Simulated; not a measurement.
# O6Sr2CuTe, r2SCAN: a self-consistent calculation at fixed positions

Program: an electronic-structure code (development build), plane waves with its own PAW datasets. The cell is strained, with displaced atoms. It was generated, and needn't be a real material.

## Input

Lengths are in Å, energies in eV and positions fractional. Keys for the starting density, mixing and convergence are left out.

```yaml
crystal:
  lattice:
    - [-0.027761, 5.566339, -0.041695]
    - [5.579697, -0.027761, 0.000381]
    - [2.775671, 2.801789, -4.323564]
  atoms:
    - { symbol: O, position: [0.188958, 0.282691, 0.992845] }
    - { symbol: O, position: [0.298305, 0.794305, 0.988747] }
    - { symbol: O, position: [0.801576, 0.714913, 0.98369] }
    - { symbol: O, position: [0.683036, 0.217234, 0.031522] }
    - { symbol: O, position: [0.29138, 0.266212, 0.434384] }
    - { symbol: O, position: [0.734231, 0.712881, 0.554122] }
    - { symbol: Sr, position: [0.74733, 0.26835, 0.484917] }
    - { symbol: Sr, position: [0.259383, 0.746603, 0.521333] }
    - { symbol: Cu, position: [0.001924, 0.007338, 0.001128] }
    - { symbol: Te, position: [0.480695, 0.49413, 0.016619] }
kpoints:
  mp_grid: { grid: [4, 4, 4], shift: [0.0, 0.5, 0.0] }
magnetization:
  spin_polarized: false
scf:
  occupations: { method: fermi_dirac }
  lower_state_search: "off"
hamiltonian:
  pseudopotentials: { kind: paw }
  xc: r2scan
basis:
  ecutwfc: 500
```

## Result

- Free energy: -24151.1733 eV per cell, -2415.1173 eV per atom (its zero depends on the PAW datasets)
- Energy extrapolated to zero smearing: -24151.1251 eV per cell
- Valence electrons: 91
- k-points at the start of the run: 32
- Spin: not polarised

Electrons near each atom are the smooth valence density's integral over a sphere (radii in Å: O 0.95, Sr 1.40, Cu 1.40, Te 1.40). The spheres may overlap, only waves up to 11 Å⁻¹ are summed, and the values aren't ionic charges.

| Atom | Electrons |
|---|---|
| O 1 | 5.74 |
| O 2 | 5.73 |
| O 3 | 5.71 |
| O 4 | 5.76 |
| O 5 | 5.83 |
| O 6 | 5.69 |
| Sr 7 | 7.98 |
| Sr 8 | 8.01 |
| Cu 9 | 18.82 |
| Te 10 | 15.18 |

Long-wave Fourier components of the smooth valence density, as the integral over the cell of the density times exp(-iG·r), in electrons:

| h k l | d, Å | Re | Im |
|---|---|---|---|
| 1 0 1 | 4.706 | 5.52 | -0.11 |
| 0 1 0 | 4.682 | 2.12 | -1.37 |
| 0 1 1 | 4.681 | 0.23 | -0.66 |
| 1 0 0 | 4.642 | 2.14 | -1.52 |
| 0 0 1 | 4.303 | 26.3 | -1.29 |
| 1 -1 0 | 3.960 | 23.6 | -1.15 |
| 1 1 1 | 3.921 | 24.2 | -0.67 |
| 1 -1 1 | 2.929 | 22.3 | 1.65 |
| 1 1 2 | 2.913 | 23.2 | -5.42 |
| 1 -1 -1 | 2.898 | 22.5 | 2.39 |
| 1 1 0 | 2.883 | 21.8 | -0.06 |
| 0 2 1 | 2.790 | 23.7 | -0.77 |
| 2 0 1 | 2.783 | 25.5 | -2.11 |
| 1 0 2 | 2.565 | 9.44 | 0.87 |

This state isn't known to be the ground state.
